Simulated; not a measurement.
# Cd2O6NH3, r2SCAN: a self-consistent calculation at fixed positions

Program: an electronic-structure code (development build), plane waves with its own PAW datasets. The cell is a known structure type with other elements put in, then strained and with its atoms displaced. It was generated, and needn't be a real material.

## Input

Lengths are in Å, energies in eV and positions fractional. Keys for the starting density, mixing and convergence are left out.

```yaml
crystal:
  lattice:
    - [3.248265, 5.598553, 0.004913]
    - [-3.099904, 5.512897, -0.034705]
    - [0.021349, -0.009269, 3.463942]
  atoms:
    - { symbol: Cd, position: [0.669576, 0.658638, 0.993788] }
    - { symbol: Cd, position: [0.332615, 0.345421, 0.983749] }
    - { symbol: O, position: [0.007733, 0.185629, 0.006261] }
    - { symbol: O, position: [0.200096, 0.808977, 0.983854] }
    - { symbol: O, position: [0.810553, 0.987442, 0.984709] }
    - { symbol: "N", position: [0.004917, 0.989214, 0.004544] }
    - { symbol: O, position: [0.451451, 0.001263, 0.528611] }
    - { symbol: O, position: [0.003625, 0.549348, 0.490865] }
    - { symbol: O, position: [0.547241, 0.450186, 0.497779] }
    - { symbol: H, position: [0.297913, 0.00602, 0.498389] }
    - { symbol: H, position: [0.016802, 0.693446, 0.484256] }
    - { symbol: H, position: [0.690403, 0.316618, 0.519717] }
kpoints:
  mp_grid: { grid: [3, 4, 5], shift: [0.5, 0.5, 0.0] }
magnetization:
  spin_polarized: false
scf:
  occupations: { method: fermi_dirac, width: 0.0873 }
  lower_state_search: "off"
hamiltonian:
  pseudopotentials: { kind: paw }
  xc: r2scan
basis:
  ecutwfc: 500
```

## Result

- Free energy: -20374.8576 eV per cell, -1697.9048 eV per atom (its zero depends on the PAW datasets)
- Energy extrapolated to zero smearing: -20374.8576 eV per cell
- Valence electrons: 84
- k-points at the start of the run: 30
- Spin: not polarised

Electrons near each atom are the smooth valence density's integral over a sphere (radii in Å: Cd 1.40, O 0.95, N 1.02, H 0.66). The spheres may overlap, only waves up to 11 Å⁻¹ are summed, and the values aren't ionic charges.

| Atom | Electrons |
|---|---|
| Cd 1 | 18.34 |
| Cd 2 | 18.37 |
| O 3 | 6.01 |
| O 4 | 6.14 |
| O 5 | 5.97 |
| N 6 | 6.93 |
| O 7 | 5.76 |
| O 8 | 5.79 |
| O 9 | 5.88 |
| H 10 | 1.02 |
| H 11 | 1.09 |
| H 12 | 1.31 |

Long-wave Fourier components of the smooth valence density, as its integral over the cell times exp(-iG·r), in electrons:

| h k l | d, Å | Re | Im |
|---|---|---|---|
| 1 0 0 | 5.575 | -8.61 | -0.67 |
| 1 1 0 | 5.554 | -7.46 | 0.51 |
| 0 1 0 | 5.447 | -10.4 | 0.92 |
| 0 0 1 | 3.464 | 30.3 | 3.25 |
| 2 1 0 | 3.236 | 24.2 | 0.42 |
| 1 -1 0 | 3.173 | 25.3 | -1.68 |
| 1 2 0 | 3.161 | 24.0 | -2.14 |
| 1 0 1 | 2.953 | 2.12 | -2.02 |
| 1 1 -1 | 2.946 | 2.74 | 0.77 |
| 0 1 -1 | 2.941 | -0.33 | 0.40 |
| 1 1 1 | 2.932 | 0.88 | -1.05 |
| 1 0 -1 | 2.931 | 0.20 | 1.80 |
| 0 1 1 | 2.905 | 0.11 | 1.32 |
| 2 0 0 | 2.788 | -1.82 | -0.24 |

This state isn't known to be the ground state.
